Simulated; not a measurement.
# SbS4Cu3, r2SCAN +U: a self-consistent calculation at fixed positions

Program: an electronic-structure code (development build), plane waves with its own PAW datasets. The cell is strained, with displaced atoms. It was generated, and needn't be a real material.

## Input

Lengths are in Å, energies in eV and positions fractional. Keys for the starting density, mixing and convergence are left out.

```yaml
crystal:
  lattice:
    - [-0.056085, 5.40886, 0.015099]
    - [5.36693, -0.056085, -0.029529]
    - [2.684952, 2.661289, -5.417391]
  atoms:
    - { symbol: Sb, position: [0.997269, 0.009088, 0.998729] }
    - { symbol: S, position: [0.37311, 0.369654, 0.749854] }
    - { symbol: S, position: [0.616221, 0.123001, 0.257951] }
    - { symbol: S, position: [0.876293, 0.875693, 0.741558] }
    - { symbol: S, position: [0.135738, 0.626324, 0.246231] }
    - { symbol: Cu, position: [0.758936, 0.245564, 0.497872] }
    - { symbol: Cu, position: [0.262193, 0.754395, 0.498542] }
    - { symbol: Cu, position: [0.517274, 0.502969, 0.994271] }
kpoints:
  mp_grid: { grid: [4, 4, 4], shift: [0.0, 0.5, 0.5] }
magnetization:
  spin_polarized: true
scf:
  occupations: { method: fermi_dirac }
hamiltonian:
  pseudopotentials: { kind: paw }
  xc: r2scan
  hubbard:
    projectors: atomic
    sites: [{ species: Cu, l: d, u: 1.91, j: 0.88 }]
basis:
  ecutwfc: 500
```

## Result

- Free energy: -30018.1027 eV per cell, -3752.2628 eV per atom (its zero depends on the PAW datasets)
- Energy extrapolated to zero smearing: -30018.0990 eV per cell
- Valence electrons: 96
- k-points at the start of the run: 32
- Spin: collinear, with every site's spin moment under 0.01 μB

Electrons near each atom are the smooth valence density's integral over a sphere (radii in Å: Sb 1.40, S 1.32, Cu 1.40). The spheres may overlap, only waves up to 11 Å⁻¹ are summed, and the values aren't ionic charges.

| Atom | Electrons |
|---|---|
| Sb 1 | 13.31 |
| S 2 | 5.52 |
| S 3 | 5.50 |
| S 4 | 5.49 |
| S 5 | 5.43 |
| Cu 6 | 18.69 |
| Cu 7 | 18.73 |
| Cu 8 | 18.68 |

Long-wave Fourier components of the smooth valence density, as the integral over the cell of the density times exp(-iG·r), in electrons:

| h k l | d, Å | Re | Im |
|---|---|---|---|
| 0 0 1 | 5.410 | -5.48 | 0.33 |
| 1 0 0 | 4.848 | -5.85 | 1.61 |
| 0 1 1 | 4.828 | -6.52 | -0.74 |
| 1 0 1 | 4.827 | -5.09 | 1.54 |
| 0 1 0 | 4.787 | -4.20 | -0.38 |
| 1 -1 0 | 3.849 | -5.73 | 1.43 |
| 1 1 1 | 3.770 | -5.74 | -0.47 |
| 1 -1 -1 | 3.154 | 53.4 | -15.0 |
| 1 -1 1 | 3.119 | 53.5 | 9.46 |
| 1 1 2 | 3.099 | 53.5 | -13.4 |
| 1 1 0 | 3.087 | 53.0 | 6.75 |
| 0 1 2 | 3.009 | -4.63 | -1.01 |
| 1 0 -1 | 3.008 | -5.35 | 1.69 |
| 1 0 2 | 2.993 | -6.23 | 0.66 |

This state isn't known to be the ground state.
